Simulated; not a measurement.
# Si4Ho4Ir4, PBE: a self-consistent calculation at fixed positions

Program: an electronic-structure code (development build), plane waves with its own PAW datasets. The cell is a known structure type with other elements put in, then strained and with its atoms displaced. It was generated, and needn't be a real material.

## Input

Lengths are in Å, energies in eV and positions fractional. Keys for the starting density, mixing and convergence are left out.

```yaml
crystal:
  lattice:
    - [6.359174, -0.023158, -0.057086]
    - [-0.023158, 6.348839, -0.065226]
    - [-0.057086, -0.065226, 6.224403]
  atoms:
    - { symbol: Si, position: [0.898564, 0.914709, 0.916205] }
    - { symbol: Si, position: [0.571079, 0.058469, 0.403871] }
    - { symbol: Si, position: [0.399477, 0.623454, 0.086188] }
    - { symbol: Si, position: [0.098619, 0.407016, 0.606799] }
    - { symbol: Ho, position: [0.624495, 0.604782, 0.615128] }
    - { symbol: Ho, position: [0.912168, 0.370548, 0.131651] }
    - { symbol: Ho, position: [0.1182, 0.887924, 0.380824] }
    - { symbol: Ho, position: [0.358866, 0.113375, 0.883969] }
    - { symbol: Ir, position: [0.33067, 0.304659, 0.332565] }
    - { symbol: Ir, position: [0.151468, 0.669496, 0.82047] }
    - { symbol: Ir, position: [0.814114, 0.18941, 0.684746] }
    - { symbol: Ir, position: [0.680543, 0.833724, 0.190097] }
kpoints:
  mp_grid: { grid: [3, 3, 3], shift: [0.0, 0.0, 0.0] }
magnetization:
  spin_polarized: false
scf:
  occupations: { method: fermi_dirac }
  lower_state_search: "off"
hamiltonian:
  pseudopotentials: { kind: paw }
  xc: pbe
basis:
  ecutwfc: 420
```

## Result

- Free energy: -95561.4426 eV per cell, -7963.4535 eV per atom (its zero depends on the PAW datasets)
- Energy extrapolated to zero smearing: -95560.0100 eV per cell
- Valence electrons: 168
- k-points at the start of the run: 14
- Spin: not polarised

Electrons near each atom are the smooth valence density's integral over a sphere (radii in Å: Si 1.40, Ho 1.40, Ir 1.40). The spheres may overlap, only waves up to 11 Å⁻¹ are summed, and the values aren't ionic charges.

| Atom | Electrons |
|---|---|
| Si 1 | 3.92 |
| Si 2 | 4.37 |
| Si 3 | 3.71 |
| Si 4 | 4.16 |
| Ho 5 | 18.87 |
| Ho 6 | 18.88 |
| Ho 7 | 18.91 |
| Ho 8 | 18.87 |
| Ir 9 | 16.19 |
| Ir 10 | 16.38 |
| Ir 11 | 16.15 |
| Ir 12 | 16.46 |

Long-wave Fourier components of the smooth valence density, as its integral over the cell times exp(-iG·r), in electrons:

| h k l | d, Å | Re | Im |
|---|---|---|---|
| 1 0 0 | 6.358 | 5.31 | -2.52 |
| 0 1 0 | 6.348 | 2.32 | -3.31 |
| 0 0 1 | 6.223 | -2.24 | -1.18 |
| 1 -1 0 | 4.509 | 0.61 | -9.64 |
| 0 1 -1 | 4.491 | 2.11 | -2.85 |
| 1 0 -1 | 4.488 | 5.00 | 3.62 |
| 1 1 0 | 4.475 | -4.72 | -10.1 |
| 1 0 1 | 4.407 | 3.48 | -10.4 |
| 0 1 1 | 4.398 | 2.32 | -12.4 |
| 1 1 -1 | 3.682 | -24.1 | -15.1 |
| 1 -1 1 | 3.655 | -19.0 | -8.88 |
| 1 -1 -1 | 3.648 | -28.6 | 18.2 |
| 1 1 1 | 3.587 | -25.0 | 15.7 |
| 2 0 0 | 3.179 | -16.4 | -3.06 |

This state isn't known to be the ground state.
